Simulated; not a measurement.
# HgIn, r2SCAN with spin-orbit coupling: a self-consistent calculation at fixed positions

Program: an electronic-structure code (development build), plane waves with its own PAW datasets. The cell matches entry 1523810 of the Crystallography Open Database, at 1.049 times its volume per atom.

## Input

Lengths are in Å, energies in eV and positions fractional. Keys for the starting density, mixing and convergence are left out.

```yaml
crystal:
  lattice:
    - [1.816673, 3.146564, 0.0]
    - [-1.816673, 3.146564, 0.0]
    - [0.0, -2.097709, 4.425856]
  atoms:
    - { symbol: Hg, position: [0.0, 0.0, 0.0] }
    - { symbol: In, position: [0.5, 0.5, 0.5] }
kpoints:
  mp_grid: { grid: [6, 6, 4], shift: [0.0, 0.0, 0.0] }
magnetization:
  noncollinear: true
  spin_orbit: true
scf:
  occupations: { method: gaussian, width: 0.0117 }
hamiltonian:
  pseudopotentials: { kind: paw_fr }
  xc: r2scan
basis:
  ecutwfc: 500
```

## Result

- Free energy: -19405.2188 eV per cell, -9702.6094 eV per atom (its zero depends on the PAW datasets)
- Energy extrapolated to zero smearing: -19405.2188 eV per cell
- Valence electrons: 33
- k-points at the start of the run: 47
- Spin: spinor wavefunctions, with every site's spin moment under 0.01 μB

Electrons near each atom are the smooth valence density's integral over a sphere (radii in Å: Hg 1.40, In 1.40). The spheres may overlap, only waves up to 11 Å⁻¹ are summed, and the values aren't ionic charges.

| Atom | Electrons |
|---|---|
| Hg 1 | 18.62 |
| In 2 | 11.37 |

Long-wave Fourier components of the smooth valence density, as its integral over the cell times exp(-iG·r), in electrons:

| h k l | d, Å | Re | Im |
|---|---|---|---|
| 0 0 1 | 4.426 | 6.10 | 0.00 |
| 1 1 -1 | 3.062 | 5.05 | 0.00 |
| 0 1 0 | 3.062 | 5.06 | 0.00 |
| 1 0 0 | 3.062 | 5.06 | 0.00 |
| 1 1 0 | 2.843 | 19.1 | 0.00 |
| 0 1 -1 | 2.843 | 19.1 | 0.00 |
| 1 0 -1 | 2.843 | 19.1 | 0.00 |
| 1 0 1 | 2.284 | 15.0 | 0.00 |
| 1 1 -2 | 2.284 | 15.0 | 0.00 |
| 0 1 1 | 2.284 | 15.0 | 0.00 |
| 0 0 2 | 2.213 | 14.4 | 0.00 |
| 0 1 -2 | 2.029 | 3.05 | 0.00 |
| 1 0 -2 | 2.029 | 3.05 | 0.00 |
| 1 1 1 | 2.029 | 3.05 | 0.00 |

This state isn't known to be the ground state.
